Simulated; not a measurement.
# SnO6GeTe, a composed functional: a self-consistent calculation at fixed positions

Program: an electronic-structure code (development build), plane waves with its own PAW datasets. The cell is a known structure type with other elements put in, at an estimated volume. It was generated, and needn't be a real material.

## Input

Lengths are in Å, energies in eV and positions fractional. Keys for the starting density, mixing and convergence are left out.

```yaml
crystal:
  lattice:
    - [2.526316, 4.375708, 0.0]
    - [-2.526316, 4.375708, 0.0]
    - [0.0, 0.0, 5.390043]
  atoms:
    - { symbol: Sn, position: [0.0, 0.0, 0.0] }
    - { symbol: O, position: [0.38, 0.625, 0.3111] }
    - { symbol: O, position: [0.995, 0.38, 0.3111] }
    - { symbol: O, position: [0.625, 0.995, 0.3111] }
    - { symbol: O, position: [0.995, 0.625, 0.6889] }
    - { symbol: O, position: [0.625, 0.38, 0.6889] }
    - { symbol: O, position: [0.38, 0.995, 0.6889] }
    - { symbol: Ge, position: [0.6667, 0.6666, 0.5] }
    - { symbol: Te, position: [0.3333, 0.3334, 0.5] }
kpoints:
  mp_grid: { grid: [4, 4, 4], shift: [0.0, 0.0, 0.5] }
magnetization:
  spin_polarized: false
scf:
  occupations: { method: fermi_dirac }
  lower_state_search: "off"
hamiltonian:
  pseudopotentials: { kind: paw }
  xc: { exchange: pbe, correlation: pbe }
total_charge: -1
basis:
  ecutwfc: 420
```

## Result

- Free energy: -20688.0179 eV per cell, -2298.6687 eV per atom (its zero depends on the PAW datasets)
- Energy extrapolated to zero smearing: -20687.9641 eV per cell
- Valence electrons: 81
- k-points at the start of the run: 20
- Spin: not polarised

Electrons near each atom are the smooth valence density's integral over a sphere (radii in Å: Sn 1.40, O 0.95, Ge 1.40, Te 1.40). The spheres may overlap, only waves up to 11 Å⁻¹ are summed, and the values aren't ionic charges.

| Atom | Electrons |
|---|---|
| Sn 1 | 12.01 |
| O 2 | 5.85 |
| O 3 | 5.85 |
| O 4 | 5.85 |
| O 5 | 5.85 |
| O 6 | 5.85 |
| O 7 | 5.85 |
| Ge 8 | 14.94 |
| Te 9 | 15.79 |

Long-wave Fourier components of the smooth valence density, as its integral over the cell times exp(-iG·r), in electrons:

| h k l | d, Å | Re | Im |
|---|---|---|---|
| 0 0 1 | 5.390 | -26.0 | 0.00 |
| 1 1 0 | 4.376 | -5.71 | -0.12 |
| 1 0 0 | 4.376 | -5.71 | 0.12 |
| 0 1 0 | 4.376 | -5.73 | 0.12 |
| 1 1 1 | 3.397 | 20.6 | 0.19 |
| 1 1 -1 | 3.397 | 20.6 | 0.19 |
| 1 0 1 | 3.397 | 20.6 | -0.19 |
| 1 0 -1 | 3.397 | 20.6 | -0.19 |
| 0 1 1 | 3.397 | 20.6 | -0.19 |
| 0 1 -1 | 3.397 | 20.6 | -0.19 |
| 0 0 2 | 2.695 | 6.78 | 0.00 |
| 2 1 0 | 2.526 | 12.2 | 0.00 |
| 1 2 0 | 2.526 | 12.2 | 0.00 |
| 1 -1 0 | 2.526 | 12.2 | 0.00 |

This state isn't known to be the ground state.
